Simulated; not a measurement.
# P4Mg2Si2, r2SCAN0: a self-consistent calculation at fixed positions

Program: an electronic-structure code (development build), plane waves with its own PAW datasets. The cell matches entry 1539501 of the Crystallography Open Database, at 1.005 times its volume per atom.

## Input

Lengths are in Å, energies in eV and positions fractional. Keys for the starting density, mixing and convergence are left out.

```yaml
crystal:
  lattice:
    - [0.0, 5.73051, 0.0]
    - [5.73051, 0.0, 0.0]
    - [2.865255, 2.865255, -5.055891]
  atoms:
    - { symbol: P, position: [0.375, 0.395, 0.75] }
    - { symbol: P, position: [0.605, 0.125, 0.25] }
    - { symbol: P, position: [0.875, 0.855, 0.75] }
    - { symbol: P, position: [0.145, 0.625, 0.25] }
    - { symbol: Mg, position: [0.5, 0.5, 0.0] }
    - { symbol: Mg, position: [0.25, 0.75, 0.5] }
    - { symbol: Si, position: [0.0, 0.0, 0.0] }
    - { symbol: Si, position: [0.75, 0.25, 0.5] }
kpoints:
  mp_grid: { grid: [2, 2, 2], shift: [0, 0, 0] }
magnetization:
  spin_polarized: false
scf:
  occupations: { method: cold, width: 0.0796 }
hamiltonian:
  pseudopotentials: { kind: paw }
  xc: r2scan0
basis:
  ecutwfc: 500
```

## Result

The hybrid ran on the mesh above. Its free energy and density were then corrected to a 4×4×4 mesh, by adding the change that an r2SCAN run showed between the two meshes.

- Free energy: -8167.0290 eV per cell, -1020.8786 eV per atom (its zero depends on the PAW datasets)
- Valence electrons: 48
- k-points at the start of the run: 4
- Spin: not polarised

Electrons near each atom are the smooth valence density's integral over a sphere (radii in Å: P 1.39, Mg 1.40, Si 1.40). The spheres may overlap, only waves up to 11 Å⁻¹ are summed, and the values aren't ionic charges.

| Atom | Electrons |
|---|---|
| P 1 | 4.63 |
| P 2 | 4.63 |
| P 3 | 4.63 |
| P 4 | 4.63 |
| Mg 5 | 9.58 |
| Mg 6 | 9.58 |
| Si 7 | 3.10 |
| Si 8 | 3.10 |

Long-wave Fourier components of the smooth valence density, as its integral over the cell times exp(-iG·r), in electrons:

| h k l | d, Å | Re | Im |
|---|---|---|---|
| 0 1 0 | 4.986 | -6.77 | 6.77 |
| 0 1 1 | 4.986 | -6.77 | -6.77 |
| 1 0 0 | 4.986 | -6.77 | -6.77 |
| 1 0 1 | 4.986 | -6.77 | 6.77 |
| 1 1 0 | 3.162 | 16.8 | 8.15 |
| 1 -1 1 | 3.162 | 16.8 | 8.15 |
| 1 -1 -1 | 3.162 | 16.8 | -8.15 |
| 1 1 2 | 3.162 | 16.8 | -8.15 |
| 0 1 -1 | 2.905 | -5.97 | -5.97 |
| 1 0 -1 | 2.905 | -5.97 | 5.97 |
| 0 1 2 | 2.905 | -5.97 | 5.97 |
| 1 0 2 | 2.905 | -5.97 | -5.97 |
| 0 2 1 | 2.865 | 9.14 | 0.00 |
| 2 0 1 | 2.865 | 9.14 | 0.00 |

This state isn't known to be the ground state.
